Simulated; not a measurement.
# Ba2YbMgO6, revPBE: a self-consistent calculation at fixed positions

Program: an electronic-structure code (development build), plane waves with its own PAW datasets. The cell is a known structure type with other elements put in, then strained and with its atoms displaced. It was generated, and needn't be a real material.

## Input

Lengths are in Å, energies in eV and positions fractional. Keys for the starting density, mixing and convergence are left out.

```yaml
crystal:
  lattice:
    - [-0.059403, 4.072054, 3.961343]
    - [4.133786, -0.092079, 3.994019]
    - [4.099299, 4.070242, -0.057591]
  atoms:
    - { symbol: Ba, position: [0.284612, 0.267193, 0.221338] }
    - { symbol: Ba, position: [0.761637, 0.756542, 0.723677] }
    - { symbol: Yb, position: [0.487272, 0.5143, 0.491293] }
    - { symbol: Mg, position: [0.007972, 0.995369, 0.976591] }
    - { symbol: O, position: [0.759607, 0.227809, 0.25475] }
    - { symbol: O, position: [0.279706, 0.753962, 0.231232] }
    - { symbol: O, position: [0.258265, 0.777705, 0.730887] }
    - { symbol: O, position: [0.747347, 0.252165, 0.732887] }
    - { symbol: O, position: [0.215364, 0.232602, 0.790332] }
    - { symbol: O, position: [0.740538, 0.748617, 0.275193] }
kpoints:
  mp_grid: { grid: [4, 4, 4], shift: [0.0, 0.0, 0.5] }
magnetization:
  spin_polarized: false
scf:
  occupations: { method: fermi_dirac }
  lower_state_search: "off"
hamiltonian:
  pseudopotentials: { kind: paw }
  xc: revpbe
basis:
  ecutwfc: 420
```

## Result

- Free energy: -31059.7687 eV per cell, -3105.9769 eV per atom (its zero depends on the PAW datasets)
- Energy extrapolated to zero smearing: -31059.5883 eV per cell
- Valence electrons: 90
- k-points at the start of the run: 32
- Spin: not polarised

Electrons near each atom are the smooth valence density's integral over a sphere (radii in Å: Ba 1.40, Yb 1.40, Mg 1.40, O 0.95). The spheres may overlap, only waves up to 11 Å⁻¹ are summed, and the values aren't ionic charges.

| Atom | Electrons |
|---|---|
| Ba 1 | 7.42 |
| Ba 2 | 7.42 |
| Yb 3 | 22.98 |
| Mg 4 | 10.25 |
| O 5 | 5.58 |
| O 6 | 5.67 |
| O 7 | 5.66 |
| O 8 | 5.61 |
| O 9 | 5.62 |
| O 10 | 5.67 |

Long-wave Fourier components of the smooth valence density, as its integral over the cell times exp(-iG·r), in electrons:

| h k l | d, Å | Re | Im |
|---|---|---|---|
| 0 1 0 | 4.782 | -9.66 | 2.08 |
| 0 0 1 | 4.731 | -11.8 | 0.05 |
| 1 0 0 | 4.730 | -12.6 | -1.69 |
| 1 1 1 | 4.641 | -9.76 | 0.07 |
| 0 1 1 | 4.145 | 26.5 | -1.19 |
| 1 0 1 | 4.116 | 26.5 | 1.92 |
| 1 1 0 | 4.006 | 26.9 | -1.95 |
| 1 -1 0 | 2.955 | 20.9 | 3.34 |
| 0 1 -1 | 2.903 | 20.4 | -6.42 |
| 1 0 -1 | 2.890 | 20.4 | -6.78 |
| 1 1 2 | 2.888 | 20.0 | 1.20 |
| 1 2 1 | 2.871 | 20.4 | -0.54 |
| 2 1 1 | 2.839 | 20.2 | 0.13 |
| 1 -1 1 | 2.507 | -4.95 | -2.77 |

This state isn't known to be the ground state.
